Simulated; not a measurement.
# C8Sc4Mo4, a composed functional: a self-consistent calculation at fixed positions

Program: an electronic-structure code (development build), plane waves with its own PAW datasets. The cell is a known structure type with other elements put in, at an estimated volume. It was generated, and needn't be a real material.

## Input

Lengths are in Å, energies in eV and positions fractional. Keys for the starting density, mixing and convergence are left out.

```yaml
crystal:
  lattice:
    - [5.420177, 0.0, 0.0]
    - [0.0, 3.130694, 0.0]
    - [0.0, 0.0, 10.580186]
  atoms:
    - { symbol: C, position: [0.153, 0.25, 0.752] }
    - { symbol: C, position: [0.347, 0.75, 0.252] }
    - { symbol: C, position: [0.653, 0.25, 0.748] }
    - { symbol: C, position: [0.847, 0.75, 0.248] }
    - { symbol: C, position: [0.751, 0.25, 0.005] }
    - { symbol: C, position: [0.749, 0.75, 0.505] }
    - { symbol: C, position: [0.251, 0.25, 0.495] }
    - { symbol: C, position: [0.249, 0.75, 0.995] }
    - { symbol: Sc, position: [0.0819, 0.25, 0.1521] }
    - { symbol: Sc, position: [0.4181, 0.75, 0.6521] }
    - { symbol: Sc, position: [0.5819, 0.25, 0.3479] }
    - { symbol: Sc, position: [0.9181, 0.75, 0.8479] }
    - { symbol: Mo, position: [0.4191, 0.25, 0.8986] }
    - { symbol: Mo, position: [0.0809, 0.75, 0.3986] }
    - { symbol: Mo, position: [0.9191, 0.25, 0.6014] }
    - { symbol: Mo, position: [0.5809, 0.75, 0.1014] }
kpoints:
  mp_grid: { grid: [4, 6, 2], shift: [0.0, 0.5, 0.0] }
magnetization:
  spin_polarized: false
scf:
  occupations: { method: methfessel_paxton, width: 0.0764 }
  lower_state_search: "off"
hamiltonian:
  pseudopotentials: { kind: paw }
  xc: { exchange: r2scan, correlation: pbe }
basis:
  ecutwfc: 500
```

## Result

- Free energy: -30449.6561 eV per cell, -1903.1035 eV per atom (its zero depends on the PAW datasets)
- Energy extrapolated to zero smearing: -30449.6553 eV per cell
- Valence electrons: 132
- k-points at the start of the run: 18
- Spin: not polarised

Electrons near each atom are the smooth valence density's integral over a sphere (radii in Å: C 1.06, Sc 1.40, Mo 1.40). The spheres may overlap, only waves up to 11 Å⁻¹ are summed, and the values aren't ionic charges.

| Atom | Electrons |
|---|---|
| C 1 | 3.98 |
| C 2 | 3.98 |
| C 3 | 3.98 |
| C 4 | 3.98 |
| C 5 | 3.98 |
| C 6 | 3.98 |
| C 7 | 3.98 |
| C 8 | 3.98 |
| Sc 9 | 9.89 |
| Sc 10 | 9.89 |
| Sc 11 | 9.89 |
| Sc 12 | 9.89 |
| Mo 13 | 13.29 |
| Mo 14 | 13.29 |
| Mo 15 | 13.29 |
| Mo 16 | 13.29 |

Long-wave Fourier components of the smooth valence density, as its integral over the cell times exp(-iG·r), in electrons:

| h k l | d, Å | Re | Im |
|---|---|---|---|
| 0 0 2 | 5.290 | 1.18 | 0.00 |
| 1 0 1 | 4.824 | -12.9 | 0.00 |
| 1 0 -1 | 4.824 | -12.9 | 0.00 |
| 1 0 2 | 3.786 | 4.56 | 0.00 |
| 1 0 -2 | 3.786 | -4.56 | 0.00 |
| 0 1 1 | 3.002 | 6.99 | 0.00 |
| 0 1 -1 | 3.002 | -6.99 | 0.00 |
| 1 0 3 | 2.956 | -12.3 | 0.00 |
| 1 0 -3 | 2.956 | -12.3 | 0.00 |
| 2 0 0 | 2.710 | 14.8 | 0.00 |
| 0 0 4 | 2.645 | -22.9 | 0.00 |
| 1 1 1 | 2.626 | -8.52 | 0.00 |
| 1 1 -1 | 2.626 | -8.52 | 0.00 |
| 1 -1 1 | 2.626 | 8.52 | 0.00 |

This state isn't known to be the ground state.
